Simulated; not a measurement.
# ISr2N, LDA: a self-consistent calculation at fixed positions

Program: an electronic-structure code (development build), plane waves with its own PAW datasets. The cell matches entry 2215222 of the Crystallography Open Database, at 1.006 times its volume per atom.

## Input

Lengths are in Å, energies in eV and positions fractional. Keys for the starting density, mixing and convergence are left out.

```yaml
crystal:
  lattice:
    - [2.00617448, 1.15827034, 7.69929382]
    - [-2.00617448, 1.15827034, 7.69929382]
    - [0.0, -2.31653066, 7.69929382]
  atoms:
    - { symbol: I, position: [0.0, 0.0, 0.0] }
    - { symbol: Sr, position: [0.22397, 0.22397, 0.22397] }
    - { symbol: Sr, position: [0.77603, 0.77603, 0.77603] }
    - { symbol: "N", position: [0.5, 0.5, 0.5] }
kpoints:
  mp_grid: { grid: [5, 5, 5], shift: [0.5, 0.5, 0.5] }
magnetization:
  spin_polarized: false
scf:
  occupations: { method: fermi_dirac }
  lower_state_search: "off"
hamiltonian:
  pseudopotentials: { kind: paw }
  xc: lda
basis:
  ecutwfc: 420
```

## Result

- Free energy: -14623.2046 eV per cell, -3655.8011 eV per atom (its zero depends on the PAW datasets)
- Energy extrapolated to zero smearing: -14623.2046 eV per cell
- Valence electrons: 42
- k-points at the start of the run: 19
- Spin: not polarised

Electrons near each atom are the smooth valence density's integral over a sphere (radii in Å: I 1.40, Sr 1.40, N 1.02). The spheres may overlap, only waves up to 11 Å⁻¹ are summed, and the values aren't ionic charges.

| Atom | Electrons |
|---|---|
| I 1 | 15.18 |
| Sr 2 | 8.11 |
| Sr 3 | 8.11 |
| N 4 | 4.61 |

Long-wave Fourier components of the smooth valence density, as its integral over the cell times exp(-iG·r), in electrons:

| h k l | d, Å | Re | Im |
|---|---|---|---|
| 1 1 1 | 7.699 | 2.49 | 0.00 |
| 2 2 2 | 3.850 | 9.87 | 0.00 |
| 0 0 1 | 3.436 | 9.06 | 0.00 |
| 0 1 0 | 3.436 | 9.06 | 0.00 |
| 1 0 0 | 3.436 | 9.06 | 0.00 |
| 1 1 0 | 3.328 | 5.00 | 0.00 |
| 0 1 1 | 3.328 | 5.00 | 0.00 |
| 1 0 1 | 3.328 | 5.00 | 0.00 |
| 1 2 1 | 2.977 | 20.9 | 0.00 |
| 1 1 2 | 2.977 | 20.9 | 0.00 |
| 2 1 1 | 2.977 | 20.9 | 0.00 |
| 1 2 2 | 2.777 | 12.4 | 0.00 |
| 2 2 1 | 2.777 | 12.4 | 0.00 |
| 2 1 2 | 2.777 | 12.4 | 0.00 |

This state isn't known to be the ground state.
